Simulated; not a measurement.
# PbF6ZnZr4Pd2, a composed functional: a self-consistent calculation at fixed positions

Program: an electronic-structure code (development build), plane waves with its own PAW datasets. The cell is a stack of two films. It was generated, and needn't be a real material.

## Input

Lengths are in Å, energies in eV and positions fractional. Keys for the starting density, mixing and convergence are left out.

```yaml
crystal:
  lattice:
    - [5.374666, -0.068887, 0.052593]
    - [2.05935, -5.286377, 0.019255]
    - [0.09156, 0.000452, 9.527377]
  atoms:
    - { symbol: Pb, position: [0.957282, 0.797049, 0.415654] }
    - { symbol: F, position: [0.930971, 0.125226, 0.300783] }
    - { symbol: F, position: [0.435706, 0.223966, 0.152645] }
    - { symbol: F, position: [0.877152, 0.304684, 0.029147] }
    - { symbol: F, position: [0.341025, 0.746543, 0.088764] }
    - { symbol: F, position: [0.849169, 0.643625, 0.237069] }
    - { symbol: F, position: [0.403057, 0.570845, 0.362733] }
    - { symbol: Zn, position: [0.636361, 0.43664, 0.194682] }
    - { symbol: Zr, position: [0.668866, 0.753223, 0.638925] }
    - { symbol: Zr, position: [0.547246, 0.278035, 0.877552] }
    - { symbol: Zr, position: [0.540566, 0.279927, 0.484456] }
    - { symbol: Zr, position: [0.065932, 0.147483, 0.721986] }
    - { symbol: Pd, position: [0.403277, 0.812842, 0.915037], spin: 4.01 }
    - { symbol: Pd, position: [0.210409, 0.614794, 0.679632], spin: -4.01 }
kpoints:
  mp_grid: { grid: [4, 4, 2], shift: [0.0, 0.0, 0.5] }
magnetization:
  spin_polarized: true
scf:
  occupations: { method: fermi_dirac, width: 0.019 }
  lower_state_search: "off"
hamiltonian:
  pseudopotentials: { kind: paw }
  xc: { exchange: rpw86, correlation: none }
basis:
  ecutwfc: 420
```

## Result

- Free energy: -50573.7665 eV per cell, -3612.4119 eV per atom (its zero depends on the PAW datasets)
- Valence electrons: 152
- Spin: collinear
- Total spin moment of the cell: about -0.3 μB

Electrons near each atom are the smooth valence density's integral over a sphere (radii in Å: Pb 1.40, F 0.96, Zn 1.40, Zr 1.40, Pd 1.40). The spheres may overlap, only waves up to 11 Å⁻¹ are summed, and the values aren't ionic charges. The spin moments are the program's own, from other spheres that don't overlap.

| Atom | Electrons | Spin moment, μB |
|---|---|---|
| Pb 1 | 12.21 | 0.00 |
| F 2 | 6.70 | 0.00 |
| F 3 | 6.65 | 0.00 |
| F 4 | 6.66 | 0.00 |
| F 5 | 6.82 | -0.01 |
| F 6 | 6.72 | 0.00 |
| F 7 | 6.82 | -0.01 |
| Zn 8 | 11.73 | 0.00 |
| Zr 9 | 10.05 | -0.10 |
| Zr 10 | 9.80 | 0.13 |
| Zr 11 | 10.14 | -0.10 |
| Zr 12 | 9.94 | 0.07 |
| Pd 13 | 17.78 | -0.03 |
| Pd 14 | 17.45 | -0.01 |

Long-wave Fourier components of the smooth valence density, as its integral over the cell times exp(-iG·r), in electrons:

| h k l | d, Å | Re | Im |
|---|---|---|---|
| 0 0 1 | 9.526 | -1.37 | 3.80 |
| 0 1 0 | 5.260 | -16.0 | 12.1 |
| 1 0 0 | 4.982 | -18.6 | -2.93 |
| 0 0 2 | 4.763 | -11.9 | -2.73 |
| 0 1 -1 | 4.605 | 13.1 | -16.0 |
| 0 1 1 | 4.604 | -5.66 | -0.43 |
| 1 1 0 | 4.573 | 31.0 | 2.24 |
| 1 0 1 | 4.448 | 3.73 | -6.78 |
| 1 0 -1 | 4.383 | -40.7 | -3.39 |
| 1 1 1 | 4.149 | 7.35 | -37.2 |
| 1 1 -1 | 4.097 | 2.05 | -24.0 |
| 0 1 -2 | 3.531 | 11.7 | -12.1 |
| 0 1 2 | 3.530 | 7.82 | 16.3 |
| 1 0 2 | 3.475 | -13.5 | -3.23 |

This state isn't known to be the ground state.
